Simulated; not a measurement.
# NdBr, BLYP: a self-consistent calculation at fixed positions

Program: an electronic-structure code (development build), plane waves with its own PAW datasets. The cell is a known structure type with other elements put in, then strained and with its atoms displaced. It was generated, and needn't be a real material.

## Input

Lengths are in Å, energies in eV and positions fractional. Keys for the starting density, mixing and convergence are left out.

```yaml
crystal:
  lattice:
    - [3.531286, -0.001371, 0.000629]
    - [-0.001371, 3.530727, 0.004288]
    - [0.000629, 0.004288, 3.526012]
  atoms:
    - { symbol: Nd, position: [0.072822, 0.989465, 0.990034] }
    - { symbol: Br, position: [0.462001, 0.444726, 0.467347] }
kpoints:
  mp_grid: { grid: [5, 5, 5], shift: [0.0, 0.0, 0.5] }
magnetization:
  spin_polarized: false
scf:
  occupations: { method: fermi_dirac, width: 0.0136 }
  lower_state_search: "off"
hamiltonian:
  pseudopotentials: { kind: paw }
  xc: blyp
basis:
  ecutwfc: 420
```

## Result

- Free energy: -10145.0338 eV per cell, -5072.5169 eV per atom (its zero depends on the PAW datasets)
- Energy extrapolated to zero smearing: -10145.0272 eV per cell
- Valence electrons: 21
- k-points at the start of the run: 63
- Spin: not polarised

Electrons near each atom are the smooth valence density's integral over a sphere (radii in Å: Nd 1.40, Br 1.40). The spheres may overlap, only waves up to 11 Å⁻¹ are summed, and the values aren't ionic charges.

| Atom | Electrons |
|---|---|
| Nd 1 | 11.86 |
| Br 2 | 6.37 |

Long-wave Fourier components of the smooth valence density, as its integral over the cell times exp(-iG·r), in electrons:

| h k l | d, Å | Re | Im |
|---|---|---|---|
| 1 0 0 | 3.531 | 3.59 | -4.49 |
| 0 1 0 | 3.531 | 4.53 | -0.76 |
| 0 0 1 | 3.526 | 4.38 | -0.27 |
| 0 1 1 | 2.498 | 6.61 | 1.64 |
| 1 -1 0 | 2.498 | 6.26 | -2.73 |
| 1 1 0 | 2.496 | 6.21 | -0.87 |
| 1 0 1 | 2.496 | 6.35 | -1.12 |
| 1 0 -1 | 2.495 | 6.26 | -2.44 |
| 0 1 -1 | 2.492 | 6.89 | 0.29 |
| 1 -1 -1 | 2.040 | 1.85 | -1.51 |
| 1 1 1 | 2.039 | 2.43 | -1.60 |
| 1 -1 1 | 2.037 | 2.04 | -1.49 |
| 1 1 -1 | 2.035 | 2.10 | -1.69 |
| 2 0 0 | 1.766 | 1.66 | -1.71 |

A later search on this cell and these settings reached a state 3.2 meV per atom lower, so the state above isn't the ground state.
